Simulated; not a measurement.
# InK4As2, a composed functional: a self-consistent calculation at fixed positions

Program: an electronic-structure code (development build), plane waves with its own PAW datasets. The cell is a known structure type with other elements put in, at an estimated volume, with no exact symmetry. It was generated, and needn't be a real material.

## Input

Lengths are in Å, energies in eV and positions fractional. Keys for the starting density, mixing and convergence are left out.

```yaml
crystal:
  lattice:
    - [3.01238502, 5.08709328, -0.09303645]
    - [-2.91022036, 5.02810774, -0.06116422]
    - [-0.08230602, -3.50650938, 8.99012945]
  atoms:
    - { symbol: In, position: [0.978843, 0.996767, 0.013346] }
    - { symbol: K, position: [0.367445, 0.385824, 0.119243] }
    - { symbol: K, position: [0.638355, 0.583193, 0.85373] }
    - { symbol: As, position: [0.112254, 0.068673, 0.242023] }
    - { symbol: As, position: [0.90589, 0.921583, 0.762508] }
    - { symbol: K, position: [0.187782, 0.22123, 0.616997] }
    - { symbol: K, position: [0.79414, 0.7769, 0.366475] }
kpoints:
  mp_grid: { grid: [4, 4, 2], shift: [0.5, 0.0, 0.0] }
magnetization:
  spin_polarized: false
scf:
  occupations: { method: fermi_dirac, width: 0.0318 }
  lower_state_search: "off"
hamiltonian:
  pseudopotentials: { kind: paw }
  xc: { exchange: slater, correlation: pbe }
basis:
  ecutwfc: 420
```

## Result

- Free energy: -20777.7354 eV per cell, -2968.2479 eV per atom (its zero depends on the PAW datasets)
- Energy extrapolated to zero smearing: -20777.7314 eV per cell
- Valence electrons: 79
- k-points at the start of the run: 16
- Spin: not polarised

Electrons near each atom are the smooth valence density's integral over a sphere (radii in Å: In 1.40, K 1.40, As 1.40). The spheres may overlap, only waves up to 11 Å⁻¹ are summed, and the values aren't ionic charges.

| Atom | Electrons |
|---|---|
| In 1 | 12.15 |
| K 2 | 7.82 |
| K 3 | 7.83 |
| As 4 | 14.40 |
| As 5 | 14.11 |
| K 6 | 7.81 |
| K 7 | 7.80 |

Long-wave Fourier components of the smooth valence density, as its integral over the cell times exp(-iG·r), in electrons:

| h k l | d, Å | Re | Im |
|---|---|---|---|
| 0 0 1 | 8.935 | 13.3 | -0.68 |
| 1 0 0 | 5.039 | 26.3 | 0.63 |
| 1 1 -1 | 4.995 | 28.3 | 2.25 |
| 0 1 0 | 4.972 | 24.6 | -0.16 |
| 1 0 -1 | 4.851 | 16.0 | 1.29 |
| 0 1 -1 | 4.749 | 10.2 | 2.13 |
| 1 1 0 | 4.684 | 10.8 | 0.60 |
| 0 0 2 | 4.468 | -16.4 | -1.14 |
| 1 1 -2 | 4.096 | -5.22 | 3.81 |
| 1 0 1 | 4.038 | -10.8 | 1.15 |
| 0 1 1 | 4.029 | -4.71 | -2.53 |
| 1 0 -2 | 3.762 | 12.8 | 0.77 |
| 0 1 -2 | 3.694 | 8.98 | -1.15 |
| 1 1 1 | 3.624 | 9.49 | 4.17 |

This state isn't known to be the ground state.
